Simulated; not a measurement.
# CsYCl6, r2SCANh: a self-consistent calculation at fixed positions

Program: an electronic-structure code (development build), plane waves with its own PAW datasets. The cell is a crystal's, with a point defect. It was generated, and needn't be a real material.

## Input

Lengths are in Å, energies in eV and positions fractional. Keys for the starting density, mixing and convergence are left out.

```yaml
crystal:
  lattice:
    - [0.150237, 5.490968, 5.27062]
    - [5.268735, 0.15019, 5.270666]
    - [5.393926, 5.616206, 0.025]
  atoms:
    - { symbol: Cs, position: [0.757215, 0.744368, 0.728016] }
    - { symbol: "Y", position: [0.000593, 0.989804, 0.993357] }
    - { symbol: Cl, position: [0.75032, 0.295001, 0.212306] }
    - { symbol: Cl, position: [0.251748, 0.764585, 0.283193] }
    - { symbol: Cl, position: [0.260564, 0.777382, 0.750247] }
    - { symbol: Cl, position: [0.733084, 0.27841, 0.802393] }
    - { symbol: Cl, position: [0.237216, 0.265013, 0.752623] }
    - { symbol: Cl, position: [0.728147, 0.771312, 0.243766] }
kpoints:
  mp_grid: { grid: [2, 2, 2], shift: [0, 0, 0] }
magnetization:
  spin_polarized: false
scf:
  occupations: { method: fermi_dirac }
hamiltonian:
  pseudopotentials: { kind: paw }
  xc: r2scanh
total_charge: -2
basis:
  ecutwfc: 500
```

## Result

The hybrid ran on the mesh above. Its free energy and density were then corrected to a 3×3×3 mesh, by adding the change that an r2SCAN run showed between the two meshes.

- Free energy: -16059.4293 eV per cell, -2007.4287 eV per atom (its zero depends on the PAW datasets)
- Valence electrons: 64
- k-points at the start of the run: 8
- Spin: not polarised

Electrons near each atom are the smooth valence density's integral over a sphere (radii in Å: Cs 1.40, Y 1.40, Cl 1.28). The spheres may overlap, only waves up to 11 Å⁻¹ are summed, and the values aren't ionic charges.

| Atom | Electrons |
|---|---|
| Cs 1 | 6.71 |
| Y 2 | 8.89 |
| Cl 3 | 6.27 |
| Cl 4 | 6.23 |
| Cl 5 | 6.33 |
| Cl 6 | 6.31 |
| Cl 7 | 6.27 |
| Cl 8 | 6.28 |

Long-wave Fourier components of the smooth valence density, as its integral over the cell times exp(-iG·r), in electrons:

| h k l | d, Å | Re | Im |
|---|---|---|---|
| 1 1 1 | 6.274 | 10.7 | -6.25 |
| 0 0 1 | 6.235 | 10.3 | 6.75 |
| 0 1 0 | 6.048 | 7.38 | 7.08 |
| 1 0 0 | 6.046 | 7.44 | 6.40 |
| 1 0 1 | 5.473 | 13.8 | 4.71 |
| 1 1 0 | 5.258 | 13.1 | -3.39 |
| 0 1 1 | 5.251 | 12.7 | -4.62 |
| 1 1 2 | 3.890 | 3.38 | 8.16 |
| 2 1 1 | 3.800 | 1.69 | 1.18 |
| 0 1 -1 | 3.783 | 0.95 | -3.48 |
| 1 2 1 | 3.724 | 0.89 | 1.81 |
| 1 0 -1 | 3.707 | 1.02 | 2.23 |
| 1 -1 0 | 3.696 | 1.53 | -2.20 |
| 2 1 2 | 3.329 | 5.92 | 4.52 |

This state isn't known to be the ground state.
